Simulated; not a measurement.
# CdCl2, r2SCAN: a self-consistent calculation at fixed positions

Program: an electronic-structure code (development build), plane waves with its own PAW datasets. The cell is strained, with displaced atoms. It was generated, and needn't be a real material.

## Input

Lengths are in Å, energies in eV and positions fractional. Keys for the starting density, mixing and convergence are left out.

```yaml
crystal:
  lattice:
    - [1.199056, -3.658619, -0.033329]
    - [-0.036497, 1.981096, -3.23895]
    - [6.109829, -0.051518, 0.037525]
  atoms:
    - { symbol: Cd, position: [0.043249, 0.100048, 0.954788] }
    - { symbol: Cl, position: [0.512511, 0.768549, 0.732764] }
    - { symbol: Cl, position: [0.492892, 0.213167, 0.243326] }
kpoints:
  mp_grid: { grid: [6, 6, 3], shift: [0.5, 0.5, 0.5] }
magnetization:
  spin_polarized: false
scf:
  occupations: { method: fermi_dirac }
  lower_state_search: "off"
hamiltonian:
  pseudopotentials: { kind: paw }
  xc: r2scan
basis:
  ecutwfc: 500
```

## Result

- Free energy: -10439.0236 eV per cell, -3479.6745 eV per atom (its zero depends on the PAW datasets)
- Energy extrapolated to zero smearing: -10439.0236 eV per cell
- Valence electrons: 34
- k-points at the start of the run: 54
- Spin: not polarised

Electrons near each atom are the smooth valence density's integral over a sphere (radii in Å: Cd 1.40, Cl 1.28). The spheres may overlap, only waves up to 11 Å⁻¹ are summed, and the values aren't ionic charges.

| Atom | Electrons |
|---|---|
| Cd 1 | 18.65 |
| Cl 2 | 6.29 |
| Cl 3 | 6.22 |

Long-wave Fourier components of the smooth valence density, as the integral over the cell of the density times exp(-iG·r), in electrons:

| h k l | d, Å | Re | Im |
|---|---|---|---|
| 0 0 1 | 5.709 | 16.4 | 4.78 |
| 1 0 1 | 3.284 | 13.9 | 0.17 |
| 0 1 0 | 3.261 | 12.7 | -8.22 |
| 1 -1 0 | 3.233 | 12.3 | 4.97 |
| 1 0 0 | 3.134 | 5.82 | -3.59 |
| 1 -1 1 | 3.094 | 3.69 | 8.22 |
| 0 1 1 | 3.060 | 5.73 | -5.57 |
| 0 0 2 | 2.854 | 4.55 | 6.06 |
| 0 1 -1 | 2.647 | 13.1 | -9.87 |
| 1 0 2 | 2.626 | 17.3 | 4.34 |
| 1 -1 -1 | 2.598 | 17.5 | 0.05 |
| 1 0 -1 | 2.409 | 9.97 | -6.03 |
| 1 -1 2 | 2.393 | 7.50 | 9.08 |
| 0 1 2 | 2.351 | 10.5 | -0.82 |

This state isn't known to be the ground state.
